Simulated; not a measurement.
# F12ZrV2Hf, a composed functional: a self-consistent calculation at fixed positions

Program: an electronic-structure code (development build), plane waves with its own PAW datasets. The cell is a stack of two films. It was generated, and needn't be a real material.

## Input

Lengths are in Å, energies in eV and positions fractional. Keys for the starting density, mixing and convergence are left out.

```yaml
crystal:
  lattice:
    - [5.691508, -0.00406, 0.015197]
    - [2.84927, -4.944076, 0.017061]
    - [0.027271, -0.019606, 10.193469]
  atoms:
    - { symbol: F, position: [0.377021, 0.431924, 0.415035] }
    - { symbol: F, position: [0.911711, 0.406588, 0.406988] }
    - { symbol: F, position: [0.74871, 0.718711, 0.171927] }
    - { symbol: F, position: [0.215231, 0.738115, 0.185931] }
    - { symbol: F, position: [0.915, 0.896482, 0.399978] }
    - { symbol: F, position: [0.237764, 0.248203, 0.176119] }
    - { symbol: Zr, position: [0.05407, 0.567885, 0.28917] }
    - { symbol: V, position: [0.41685, 0.897433, 0.066822] }
    - { symbol: F, position: [0.326808, 0.238291, 0.550722] }
    - { symbol: F, position: [0.985417, 0.918335, 0.79283] }
    - { symbol: F, position: [0.020636, 0.399821, 0.793137] }
    - { symbol: F, position: [0.330933, 0.756831, 0.542571] }
    - { symbol: F, position: [0.822486, 0.75775, 0.558999] }
    - { symbol: F, position: [0.517706, 0.402699, 0.786783] }
    - { symbol: V, position: [0.165958, 0.580334, 0.674727] }
    - { symbol: Hf, position: [0.837571, 0.26323, 0.903268] }
kpoints:
  mp_grid: { grid: [4, 4, 2], shift: [0.0, 0.5, 0.0] }
magnetization:
  spin_polarized: false
scf:
  occupations: { method: cold, width: 0.0255 }
  lower_state_search: "off"
hamiltonian:
  pseudopotentials: { kind: paw }
  xc: { exchange: rpw86, correlation: lyp }
basis:
  ecutwfc: 420
```

## Result

- Free energy: -35671.0750 eV per cell, -2229.4422 eV per atom (its zero depends on the PAW datasets)
- Energy extrapolated to zero smearing: -35671.0750 eV per cell
- Valence electrons: 148
- k-points at the start of the run: 16
- Spin: not polarised

Electrons near each atom are the smooth valence density's integral over a sphere (radii in Å: F 0.96, Zr 1.40, V 1.40, Hf 1.40). The spheres may overlap, only waves up to 11 Å⁻¹ are summed, and the values aren't ionic charges.

| Atom | Electrons |
|---|---|
| F 1 | 6.66 |
| F 2 | 6.71 |
| F 3 | 6.80 |
| F 4 | 6.75 |
| F 5 | 6.67 |
| F 6 | 6.76 |
| Zr 7 | 10.88 |
| V 8 | 11.84 |
| F 9 | 6.50 |
| F 10 | 6.71 |
| F 11 | 6.76 |
| F 12 | 6.50 |
| F 13 | 6.52 |
| F 14 | 6.73 |
| V 15 | 11.94 |
| Hf 16 | 23.98 |

Long-wave Fourier components of the smooth valence density, as its integral over the cell times exp(-iG·r), in electrons:

| h k l | d, Å | Re | Im |
|---|---|---|---|
| 0 0 1 | 10.193 | 0.23 | 5.73 |
| 0 0 2 | 5.097 | -4.45 | 8.84 |
| 0 1 0 | 4.942 | -21.7 | -0.48 |
| 1 1 0 | 4.935 | 1.73 | 5.67 |
| 1 0 0 | 4.929 | 26.8 | -7.87 |
| 0 1 1 | 4.454 | 34.0 | -21.5 |
| 1 1 1 | 4.453 | 11.8 | -7.39 |
| 1 0 1 | 4.442 | -13.0 | 22.4 |
| 0 1 -1 | 4.440 | -5.69 | -11.9 |
| 1 0 -1 | 4.433 | 8.20 | 9.40 |
| 1 1 -1 | 4.431 | 14.4 | -54.3 |
| 1 1 2 | 3.557 | 7.24 | 9.35 |
| 0 1 2 | 3.555 | 52.3 | -14.4 |
| 1 0 2 | 3.548 | -49.4 | 32.1 |

This state isn't known to be the ground state.
